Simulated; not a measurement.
# Yb4Pt8Ga4, PBE: a self-consistent calculation at fixed positions

Program: an electronic-structure code (development build), plane waves with its own PAW datasets. The cell is a known structure type with other elements put in, then strained and with its atoms displaced. It was generated, and needn't be a real material.

## Input

Lengths are in Å, energies in eV and positions fractional. Keys for the starting density, mixing and convergence are left out.

```yaml
crystal:
  lattice:
    - [7.270225, 0.005956, -0.014432]
    - [0.005733, 6.976016, -0.022953]
    - [-0.010868, -0.017957, 5.506717]
  atoms:
    - { symbol: Yb, position: [0.042737, 0.282338, 0.604284] }
    - { symbol: Yb, position: [0.477905, 0.776485, 0.09453] }
    - { symbol: Yb, position: [0.534235, 0.268973, 0.878817] }
    - { symbol: Yb, position: [0.958713, 0.727957, 0.381826] }
    - { symbol: Pt, position: [0.165533, 0.012155, 0.097506] }
    - { symbol: Pt, position: [0.3251, 0.940349, 0.603142] }
    - { symbol: Pt, position: [0.632247, 0.455196, 0.409843] }
    - { symbol: Pt, position: [0.82772, 0.561787, 0.926084] }
    - { symbol: Pt, position: [0.825421, 0.92613, 0.888018] }
    - { symbol: Pt, position: [0.698861, 0.04185, 0.426704] }
    - { symbol: Pt, position: [0.341484, 0.566397, 0.545962] }
    - { symbol: Pt, position: [0.15634, 0.453126, 0.12711] }
    - { symbol: Ga, position: [0.353279, 0.224112, 0.378901] }
    - { symbol: Ga, position: [0.096672, 0.728086, 0.895013] }
    - { symbol: Ga, position: [0.852879, 0.288731, 0.148083] }
    - { symbol: Ga, position: [0.641238, 0.764413, 0.608685] }
kpoints:
  mp_grid: { grid: [3, 3, 3], shift: [0.0, 0.5, 0.5] }
magnetization:
  spin_polarized: false
scf:
  occupations: { method: fermi_dirac }
  lower_state_search: "off"
hamiltonian:
  pseudopotentials: { kind: paw }
  xc: pbe
basis:
  ecutwfc: 420
```

## Result

- Free energy: -170505.9169 eV per cell, -10656.6198 eV per atom (its zero depends on the PAW datasets)
- Energy extrapolated to zero smearing: -170505.6084 eV per cell
- Valence electrons: 292
- k-points at the start of the run: 14
- Spin: not polarised

Electrons near each atom are the smooth valence density's integral over a sphere (radii in Å: Yb 1.40, Pt 1.40, Ga 1.40). The spheres may overlap, only waves up to 11 Å⁻¹ are summed, and the values aren't ionic charges.

| Atom | Electrons |
|---|---|
| Yb 1 | 22.13 |
| Yb 2 | 22.12 |
| Yb 3 | 22.08 |
| Yb 4 | 22.23 |
| Pt 5 | 17.10 |
| Pt 6 | 17.12 |
| Pt 7 | 17.33 |
| Pt 8 | 17.43 |
| Pt 9 | 17.24 |
| Pt 10 | 17.17 |
| Pt 11 | 17.30 |
| Pt 12 | 17.23 |
| Ga 13 | 12.67 |
| Ga 14 | 13.04 |
| Ga 15 | 12.71 |
| Ga 16 | 13.11 |

Long-wave Fourier components of the smooth valence density, as its integral over the cell times exp(-iG·r), in electrons:

| h k l | d, Å | Re | Im |
|---|---|---|---|
| 1 0 0 | 7.270 | 1.46 | 4.54 |
| 0 1 0 | 6.976 | -7.40 | 11.8 |
| 0 0 1 | 5.507 | -5.80 | -5.99 |
| 1 1 0 | 5.038 | -11.6 | 1.60 |
| 1 -1 0 | 5.029 | -2.24 | -4.99 |
| 1 0 -1 | 4.398 | 13.4 | 9.19 |
| 1 0 1 | 4.381 | 3.46 | -0.49 |
| 0 1 -1 | 4.336 | 0.74 | 1.35 |
| 0 1 1 | 4.309 | 4.33 | 13.1 |
| 1 1 -1 | 3.731 | 10.7 | -1.53 |
| 1 -1 1 | 3.717 | -11.8 | -10.9 |
| 1 -1 -1 | 3.710 | -13.4 | -18.0 |
| 1 1 1 | 3.703 | 3.82 | -3.50 |
| 2 0 0 | 3.635 | 11.7 | -3.19 |

This state isn't known to be the ground state.
